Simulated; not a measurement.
# NH2, B3LYP5: a self-consistent calculation at fixed positions

Program: an electronic-structure code (development build), plane waves with its own PAW datasets. The system is an isolated atom, molecule or cluster in a periodic box.

## Input

Lengths are in Å, energies in eV and positions fractional. Keys for the starting density, mixing and convergence are left out.

```yaml
crystal:
  lattice:
    - [8.404894, 0.0, 0.0]
    - [0.0, 8.360107, 0.0]
    - [0.0, 0.0, 8.847395]
  atoms:
    - { symbol: "N", position: [0.45718312, 0.447129292, 0.523614247], spin: 1.0 }
    - { symbol: H, position: [0.466403219, 0.569724464, 0.55565702] }
    - { symbol: H, position: [0.54281688, 0.430275536, 0.44434298] }
kpoints:
  mp_grid: { grid: [1, 1, 1], shift: [0, 0, 0] }
magnetization:
  spin_polarized: true
scf:
  occupations: { method: fermi_dirac, width: 0.0448 }
hamiltonian:
  pseudopotentials: { kind: paw }
  xc: b3lyp5
basis:
  ecutwfc: 420
```

## Result

- Free energy: -415.2562 eV per cell, -138.4187 eV per atom (its zero depends on the PAW datasets)
- Valence electrons: 7
- k-points at the start of the run: 1
- Spin: collinear
- Total spin moment of the cell: about 1.0 μB

Electrons near each atom are the smooth valence density's integral over a sphere (radii in Å: N 1.02, H 0.66). The spheres may overlap, only waves up to 11 Å⁻¹ are summed, and the values aren't ionic charges. The spin moments are the program's own, from other spheres that don't overlap.

| Atom | Electrons | Spin moment, μB |
|---|---|---|
| N 1 | 4.92 | 0.24 |
| H 2 | 0.88 | -0.01 |
| H 3 | 0.97 | -0.01 |

Long-wave Fourier components of the smooth valence density, as its integral over the cell times exp(-iG·r), in electrons:

| h k l | d, Å | Re | Im |
|---|---|---|---|
| 0 0 1 | 8.847 | -6.48 | 0.78 |
| 1 0 0 | 8.405 | -6.34 | -1.35 |
| 0 1 0 | 8.360 | -6.15 | -1.69 |
| 1 0 1 | 6.094 | 6.21 | 0.56 |
| 1 0 -1 | 6.094 | 5.56 | 1.96 |
| 0 1 1 | 6.077 | 5.77 | 0.89 |
| 0 1 -1 | 6.077 | 5.64 | 2.26 |
| 1 1 0 | 5.927 | 5.25 | 2.70 |
| 1 -1 0 | 5.927 | 5.92 | -0.33 |
| 1 1 1 | 4.924 | -5.21 | -1.98 |
| 1 1 -1 | 4.924 | -4.54 | -3.06 |
| 1 -1 1 | 4.924 | -5.74 | 1.01 |
| 1 -1 -1 | 4.924 | -5.26 | -0.38 |
| 0 0 2 | 4.424 | 5.18 | -1.30 |

This state isn't known to be the ground state.
